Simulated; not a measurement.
# Li4Zn2Sn2Se8, a composed functional: a self-consistent calculation at fixed positions

Program: an electronic-structure code (development build), plane waves with its own PAW datasets. The cell is strained, with displaced atoms. It was generated, and needn't be a real material.

## Input

Lengths are in Å, energies in eV and positions fractional. Keys for the starting density, mixing and convergence are left out.

```yaml
crystal:
  lattice:
    - [6.64647, -0.002445, 0.047493]
    - [-0.002572, 6.999361, 0.065276]
    - [0.051917, 0.077286, 8.219855]
  atoms:
    - { symbol: Li, position: [0.378905, 0.151963, 0.350358] }
    - { symbol: Li, position: [0.881911, 0.835964, 0.858967] }
    - { symbol: Li, position: [0.370948, 0.669469, 0.09386] }
    - { symbol: Li, position: [0.875546, 0.328556, 0.589824] }
    - { symbol: Zn, position: [0.381989, 0.662406, 0.612239] }
    - { symbol: Zn, position: [0.863594, 0.321154, 0.123031] }
    - { symbol: Sn, position: [0.866298, 0.822852, 0.360271] }
    - { symbol: Sn, position: [0.366986, 0.177345, 0.873691] }
    - { symbol: Se, position: [0.488667, 0.811818, 0.37592] }
    - { symbol: Se, position: [0.989945, 0.176669, 0.86317] }
    - { symbol: Se, position: [0.492364, 0.34842, 0.606178] }
    - { symbol: Se, position: [0.989248, 0.648745, 0.104066] }
    - { symbol: Se, position: [0.491026, 0.83709, 0.8583] }
    - { symbol: Se, position: [0.983383, 0.175521, 0.356661] }
    - { symbol: Se, position: [0.005587, 0.671893, 0.606082] }
    - { symbol: Se, position: [0.4934, 0.333933, 0.106879] }
kpoints:
  mp_grid: { grid: [3, 3, 3], shift: [0.0, 0.5, 0.0] }
magnetization:
  spin_polarized: false
scf:
  occupations: { method: fermi_dirac }
  lower_state_search: "off"
hamiltonian:
  pseudopotentials: { kind: paw }
  xc: { exchange: { rpbe: 0.24, rpw86: 0.76 }, correlation: lyp }
basis:
  ecutwfc: 420
```

## Result

- Free energy: -63610.2292 eV per cell, -3975.6393 eV per atom (its zero depends on the PAW datasets)
- Energy extrapolated to zero smearing: -63610.2291 eV per cell
- Valence electrons: 192
- k-points at the start of the run: 14
- Spin: not polarised

Electrons near each atom are the smooth valence density's integral over a sphere (radii in Å: Li 1.40, Zn 1.40, Sn 1.40, Se 1.40). The spheres may overlap, only waves up to 11 Å⁻¹ are summed, and the values aren't ionic charges.

| Atom | Electrons |
|---|---|
| Li 1 | 2.79 |
| Li 2 | 2.84 |
| Li 3 | 2.89 |
| Li 4 | 2.92 |
| Zn 5 | 11.49 |
| Zn 6 | 11.42 |
| Sn 7 | 12.35 |
| Sn 8 | 12.40 |
| Se 9 | 15.20 |
| Se 10 | 15.12 |
| Se 11 | 15.12 |
| Se 12 | 15.10 |
| Se 13 | 15.12 |
| Se 14 | 15.16 |
| Se 15 | 15.14 |
| Se 16 | 15.21 |

Long-wave Fourier components of the smooth valence density, as the integral over the cell of the density times exp(-iG·r), in electrons:

| h k l | d, Å | Re | Im |
|---|---|---|---|
| 0 0 1 | 8.218 | -0.33 | -0.55 |
| 0 1 0 | 6.998 | -4.57 | -0.46 |
| 1 0 0 | 6.646 | -0.90 | 0.58 |
| 0 1 1 | 5.378 | 1.68 | -23.2 |
| 0 1 -1 | 5.280 | 1.56 | -25.6 |
| 1 0 1 | 5.202 | 20.9 | -17.3 |
| 1 0 -1 | 5.134 | -17.3 | 17.4 |
| 1 -1 0 | 4.821 | 0.30 | 2.91 |
| 1 1 0 | 4.817 | 1.93 | -1.29 |
| 1 1 1 | 4.197 | -10.8 | -6.39 |
| 1 -1 -1 | 4.164 | -7.79 | -10.4 |
| 1 -1 1 | 4.153 | -7.89 | -9.35 |
| 1 1 -1 | 4.115 | -10.1 | -5.44 |
| 0 0 2 | 4.109 | 5.40 | 1.49 |

This state isn't known to be the ground state.
